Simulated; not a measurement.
# Nb2S2C, r2SCAN: a self-consistent calculation at fixed positions

Program: an electronic-structure code (development build), plane waves with its own PAW datasets. The cell matches entry 1532143 of the Crystallography Open Database, at 1.001 times its volume per atom.

## Input

Lengths are in Å, energies in eV and positions fractional. Keys for the starting density, mixing and convergence are left out.

```yaml
crystal:
  lattice:
    - [1.63767082, 0.9455073, 8.49180842]
    - [-1.63767082, 0.9455073, 8.49180842]
    - [0.0, -1.8910146, 8.49180842]
  atoms:
    - { symbol: Nb, position: [0.374, 0.374, 0.374] }
    - { symbol: Nb, position: [0.626, 0.626, 0.626] }
    - { symbol: S, position: [0.23, 0.23, 0.23] }
    - { symbol: S, position: [0.77, 0.77, 0.77] }
    - { symbol: C, position: [0.0, 0.0, 0.0] }
kpoints:
  mp_grid: { grid: [6, 6, 6], shift: [0.5, 0.5, 0.5] }
magnetization:
  spin_polarized: false
scf:
  occupations: { method: fermi_dirac }
hamiltonian:
  pseudopotentials: { kind: paw }
  xc: r2scan
basis:
  ecutwfc: 500
```

## Result

- Free energy: -11195.0373 eV per cell, -2239.0075 eV per atom (its zero depends on the PAW datasets)
- Energy extrapolated to zero smearing: -11195.0150 eV per cell
- Valence electrons: 42
- k-points at the start of the run: 28
- Spin: not polarised

Electrons near each atom are the smooth valence density's integral over a sphere (radii in Å: Nb 1.40, S 1.32, C 1.06). The spheres may overlap, only waves up to 11 Å⁻¹ are summed, and the values aren't ionic charges.

| Atom | Electrons |
|---|---|
| Nb 1 | 11.86 |
| Nb 2 | 11.86 |
| S 3 | 5.45 |
| S 4 | 5.45 |
| C 5 | 4.23 |

Long-wave Fourier components of the smooth valence density, as its integral over the cell times exp(-iG·r), in electrons:

| h k l | d, Å | Re | Im |
|---|---|---|---|
| 1 1 1 | 8.492 | 16.7 | 0.00 |
| 2 2 2 | 4.246 | -1.92 | 0.00 |
| 3 3 3 | 2.831 | -1.90 | 0.00 |
| 0 0 1 | 2.819 | -6.01 | 0.00 |
| 0 1 0 | 2.819 | -6.01 | 0.00 |
| 1 0 0 | 2.819 | -6.01 | 0.00 |
| 0 1 1 | 2.769 | -2.35 | 0.00 |
| 1 0 1 | 2.769 | -2.35 | 0.00 |
| 1 1 0 | 2.769 | -2.35 | 0.00 |
| 1 1 2 | 2.591 | -5.78 | 0.00 |
| 1 2 1 | 2.591 | -5.78 | 0.00 |
| 2 1 1 | 2.591 | -5.78 | 0.00 |
| 1 2 2 | 2.478 | 11.1 | 0.00 |
| 2 1 2 | 2.478 | 11.1 | 0.00 |

This state isn't known to be the ground state.
